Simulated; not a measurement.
# F16Ag4Na4, a composed functional: a self-consistent calculation at fixed positions

Program: an electronic-structure code (development build), plane waves with its own PAW datasets. The cell is a slab in vacuum. It was generated, and needn't be a real material.

## Input

Lengths are in Å, energies in eV and positions fractional. Keys for the starting density, mixing and convergence are left out.

```yaml
crystal:
  lattice:
    - [5.714703, 0.0, 0.0]
    - [-2.20749, -8.974341, 0.0]
    - [0.0, 0.0, 22.42548447]
  atoms:
    - { symbol: F, position: [0.963482, 0.598302, 0.4107039] }
    - { symbol: F, position: [0.692286, 0.121386, 0.54396499] }
    - { symbol: F, position: [0.984284, 0.364585, 0.47888903] }
    - { symbol: F, position: [0.728568, 0.888959, 0.60843333] }
    - { symbol: F, position: [0.533577, 0.441008, 0.4590748] }
    - { symbol: F, position: [0.262743, 0.972867, 0.58805494] }
    - { symbol: F, position: [0.502495, 0.673071, 0.38997113] }
    - { symbol: F, position: [0.248269, 0.204109, 0.5260171] }
    - { symbol: F, position: [0.566114, 0.80973, 0.49419581] }
    - { symbol: F, position: [0.299688, 0.34513, 0.62096694] }
    - { symbol: F, position: [0.848835, 0.055538, 0.42491245] }
    - { symbol: F, position: [0.58727, 0.590064, 0.55565863] }
    - { symbol: F, position: [0.311141, 0.979326, 0.44695157] }
    - { symbol: F, position: [0.056508, 0.51286, 0.58076094] }
    - { symbol: F, position: [0.279763, 0.21727, 0.37903306] }
    - { symbol: F, position: [0.008328, 0.741198, 0.51308398] }
    - { symbol: Ag, position: [0.768186, 0.594453, 0.48725118] }
    - { symbol: Ag, position: [0.50962, 0.122811, 0.61257053] }
    - { symbol: Ag, position: [0.415872, 0.833727, 0.41629455] }
    - { symbol: Ag, position: [0.151113, 0.355769, 0.54961414] }
    - { symbol: Na, position: [0.597595, 0.210134, 0.44921909] }
    - { symbol: Na, position: [0.325843, 0.744926, 0.5782686] }
    - { symbol: Na, position: [0.222386, 0.445001, 0.38560911] }
    - { symbol: Na, position: [0.965709, 0.98002, 0.51299622] }
kpoints:
  mp_grid: { grid: [3, 2, 1], shift: [0.5, 0.5, 0.0] }
magnetization:
  spin_polarized: false
scf:
  occupations: { method: fermi_dirac }
  lower_state_search: "off"
hamiltonian:
  pseudopotentials: { kind: paw }
  xc: { exchange: { rpbe: 0.45, pbe: 0.55 }, correlation: pbe }
efield:
  axis: 3
  dipole_correction: true
basis:
  ecutwfc: 420
```

## Result

- Free energy: -49262.3069 eV per cell, -2052.5961 eV per atom (its zero depends on the PAW datasets)
- Energy extrapolated to zero smearing: -49262.0920 eV per cell
- Valence electrons: 224
- k-points at the start of the run: 3
- Spin: not polarised

Electrons near each atom are the smooth valence density's integral over a sphere (radii in Å: F 0.96, Ag 1.40, Na 1.40). The spheres may overlap, only waves up to 11 Å⁻¹ are summed, and the values aren't ionic charges.

| Atom | Electrons |
|---|---|
| F 1 | 6.64 |
| F 2 | 6.71 |
| F 3 | 6.73 |
| F 4 | 6.53 |
| F 5 | 6.76 |
| F 6 | 6.74 |
| F 7 | 6.77 |
| F 8 | 6.85 |
| F 9 | 6.65 |
| F 10 | 6.71 |
| F 11 | 6.55 |
| F 12 | 6.70 |
| F 13 | 6.79 |
| F 14 | 6.76 |
| F 15 | 6.54 |
| F 16 | 6.79 |
| Ag 17 | 19.08 |
| Ag 18 | 18.37 |
| Ag 19 | 18.92 |
| Ag 20 | 19.64 |
| Na 21 | 8.33 |
| Na 22 | 8.34 |
| Na 23 | 8.29 |
| Na 24 | 8.37 |

Long-wave Fourier components of the smooth valence density, as the integral over the cell of the density times exp(-iG·r), in electrons:

| h k l | d, Å | Re | Im |
|---|---|---|---|
| 0 0 1 | 22.425 | -199 | 4.20 |
| 0 0 2 | 11.213 | 133 | -6.42 |
| 0 1 0 | 8.974 | -2.13 | -2.37 |
| 0 1 1 | 8.332 | 16.0 | 8.32 |
| 0 1 -1 | 8.332 | -8.60 | -7.95 |
| 0 0 3 | 7.475 | -53.9 | 5.94 |
| 0 1 2 | 7.006 | -27.3 | -6.12 |
| 0 1 -2 | 7.006 | 12.1 | 15.2 |
| 0 1 3 | 5.744 | 31.8 | -2.45 |
| 0 1 -3 | 5.744 | -7.78 | -13.3 |
| 0 0 4 | 5.606 | -9.89 | -3.61 |
| 1 0 0 | 5.549 | -24.4 | -19.5 |
| 1 0 1 | 5.387 | 17.8 | 12.8 |
| 1 0 -1 | 5.387 | 16.9 | 13.4 |

This state isn't known to be the ground state.
